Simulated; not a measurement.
# Ba3MgTa2O9, PBE: a self-consistent calculation at fixed positions

Program: an electronic-structure code (development build), plane waves with its own PAW datasets. The cell is disordered. It was generated, and needn't be a real material.

## Input

Lengths are in Å, energies in eV and positions fractional. Keys for the starting density, mixing and convergence are left out.

```yaml
crystal:
  lattice:
    - [6.288568, -0.245633, -1.144999]
    - [0.294314, 6.162546, -0.08819]
    - [-0.424498, 0.393455, 5.772076]
  atoms:
    - { symbol: Ba, position: [0.857323, 0.667327, 0.352465] }
    - { symbol: Ba, position: [0.214099, 0.32658, 0.037575] }
    - { symbol: Ba, position: [0.313299, 0.81259, 0.768515] }
    - { symbol: Mg, position: [0.628642, 0.072601, 0.105077] }
    - { symbol: Ta, position: [0.455692, 0.27831, 0.604513] }
    - { symbol: Ta, position: [0.868463, 0.071543, 0.666998] }
    - { symbol: O, position: [0.577244, 0.456863, 0.946579] }
    - { symbol: O, position: [0.554813, 0.626266, 0.555104] }
    - { symbol: O, position: [0.856627, 0.313936, 0.150279] }
    - { symbol: O, position: [0.102315, 0.719136, 0.074503] }
    - { symbol: O, position: [0.92539, 0.704633, 0.801165] }
    - { symbol: O, position: [0.600553, 0.353387, 0.285948] }
    - { symbol: O, position: [0.765905, 0.839512, 0.930987] }
    - { symbol: O, position: [0.09584, 0.243128, 0.48211] }
    - { symbol: O, position: [0.254795, 0.570195, 0.413344] }
kpoints:
  mp_grid: { grid: [3, 3, 3], shift: [0.5, 0.0, 0.5] }
magnetization:
  spin_polarized: false
scf:
  occupations: { method: fermi_dirac }
  lower_state_search: "off"
hamiltonian:
  pseudopotentials: { kind: paw }
  xc: pbe
basis:
  ecutwfc: 420
```

## Result

- Free energy: -44728.4201 eV per cell, -2981.8947 eV per atom (its zero depends on the PAW datasets)
- Energy extrapolated to zero smearing: -44728.2434 eV per cell
- Valence electrons: 120
- k-points at the start of the run: 14
- Spin: not polarised

Electrons near each atom are the smooth valence density's integral over a sphere (radii in Å: Ba 1.40, Mg 1.40, Ta 1.40, O 0.95). The spheres may overlap, only waves up to 11 Å⁻¹ are summed, and the values aren't ionic charges.

| Atom | Electrons |
|---|---|
| Ba 1 | 7.58 |
| Ba 2 | 7.56 |
| Ba 3 | 7.57 |
| Mg 4 | 9.39 |
| Ta 5 | 11.04 |
| Ta 6 | 11.01 |
| O 7 | 5.47 |
| O 8 | 5.47 |
| O 9 | 5.48 |
| O 10 | 5.50 |
| O 11 | 5.52 |
| O 12 | 5.56 |
| O 13 | 5.59 |
| O 14 | 5.53 |
| O 15 | 5.51 |

Long-wave Fourier components of the smooth valence density, as its integral over the cell times exp(-iG·r), in electrons:

| h k l | d, Å | Re | Im |
|---|---|---|---|
| 1 0 0 | 6.187 | -2.65 | 11.4 |
| 0 1 0 | 6.161 | -8.15 | -7.13 |
| 0 0 1 | 5.604 | 0.48 | 4.92 |
| 1 0 -1 | 4.804 | -0.49 | 8.41 |
| 1 1 0 | 4.420 | 6.93 | 21.4 |
| 1 -1 0 | 4.313 | 5.84 | -0.57 |
| 0 1 1 | 4.263 | -2.71 | 16.5 |
| 0 1 -1 | 4.037 | 13.6 | -5.38 |
| 1 -1 -1 | 3.840 | -9.68 | -16.8 |
| 1 1 -1 | 3.738 | -5.56 | 2.06 |
| 1 0 1 | 3.712 | 4.88 | 6.61 |
| 1 1 1 | 3.253 | -4.17 | 10.1 |
| 1 -1 1 | 3.110 | -11.9 | 8.20 |
| 2 0 0 | 3.094 | 1.16 | -3.13 |

This state isn't known to be the ground state.
